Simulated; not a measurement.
# Ta2H4ZrGaNi2, r2SCAN: a self-consistent calculation at fixed positions

Program: an electronic-structure code (development build), plane waves with its own PAW datasets. The cell is a stack of two films. It was generated, and needn't be a real material.

## Input

Lengths are in Å, energies in eV and positions fractional. Keys for the starting density, mixing and convergence are left out.

```yaml
crystal:
  lattice:
    - [4.386546, -0.00204, -0.004506]
    - [2.191506, 3.81643, -0.005795]
    - [-0.007463, -0.006775, 7.278423]
  atoms:
    - { symbol: Ta, position: [0.473628, 0.617576, 0.081943] }
    - { symbol: Ta, position: [0.866622, 0.946588, 0.238816] }
    - { symbol: H, position: [0.296375, 0.431088, 0.407108] }
    - { symbol: H, position: [0.153345, 0.324839, 0.149353] }
    - { symbol: H, position: [0.321234, 0.946346, 0.377164] }
    - { symbol: H, position: [0.871601, 0.48117, 0.394735] }
    - { symbol: Zr, position: [0.446174, 0.321352, 0.676372] }
    - { symbol: Ga, position: [0.102089, 0.977732, 0.92571] }
    - { symbol: Ni, position: [0.042032, 0.980489, 0.584323] }
    - { symbol: Ni, position: [0.735789, 0.700047, 0.797298] }
kpoints:
  mp_grid: { grid: [5, 5, 3], shift: [0.0, 0.0, 0.0] }
magnetization:
  spin_polarized: false
scf:
  occupations: { method: tetrahedron }
  lower_state_search: "off"
hamiltonian:
  pseudopotentials: { kind: paw }
  xc: r2scan
basis:
  ecutwfc: 500
```

## Result

- Free energy: -39620.0851 eV per cell, -3962.0085 eV per atom (its zero depends on the PAW datasets)
- Valence electrons: 91
- k-points at the start of the run: 38
- Spin: not polarised

Electrons near each atom are the smooth valence density's integral over a sphere (radii in Å: Ta 1.40, H 0.66, Zr 1.40, Ga 1.40, Ni 1.38). The spheres may overlap, only waves up to 11 Å⁻¹ are summed, and the values aren't ionic charges.

| Atom | Electrons |
|---|---|
| Ta 1 | 11.83 |
| Ta 2 | 11.19 |
| H 3 | 0.61 |
| H 4 | 0.53 |
| H 5 | 0.58 |
| H 6 | 0.52 |
| Zr 7 | 10.13 |
| Ga 8 | 13.26 |
| Ni 9 | 17.86 |
| Ni 10 | 17.81 |

Long-wave Fourier components of the smooth valence density, as its integral over the cell times exp(-iG·r), in electrons:

| h k l | d, Å | Re | Im |
|---|---|---|---|
| 0 0 1 | 7.278 | 5.54 | 20.2 |
| 0 1 0 | 3.817 | 17.7 | 18.5 |
| 1 0 0 | 3.805 | 12.1 | 5.72 |
| 1 1 0 | 3.802 | 19.7 | -3.07 |
| 0 0 2 | 3.639 | -6.77 | -8.95 |
| 0 1 -1 | 3.383 | -2.78 | 9.82 |
| 0 1 1 | 3.378 | -12.4 | 11.8 |
| 1 1 -1 | 3.374 | -9.94 | -3.78 |
| 1 0 -1 | 3.373 | -5.03 | 0.78 |
| 1 0 1 | 3.371 | -11.9 | 4.75 |
| 1 1 1 | 3.366 | 3.82 | -15.8 |
| 0 1 -2 | 2.636 | 15.0 | -3.25 |
| 1 1 -2 | 2.632 | 13.2 | 7.86 |
| 0 1 2 | 2.632 | 1.38 | -7.97 |

This state isn't known to be the ground state.
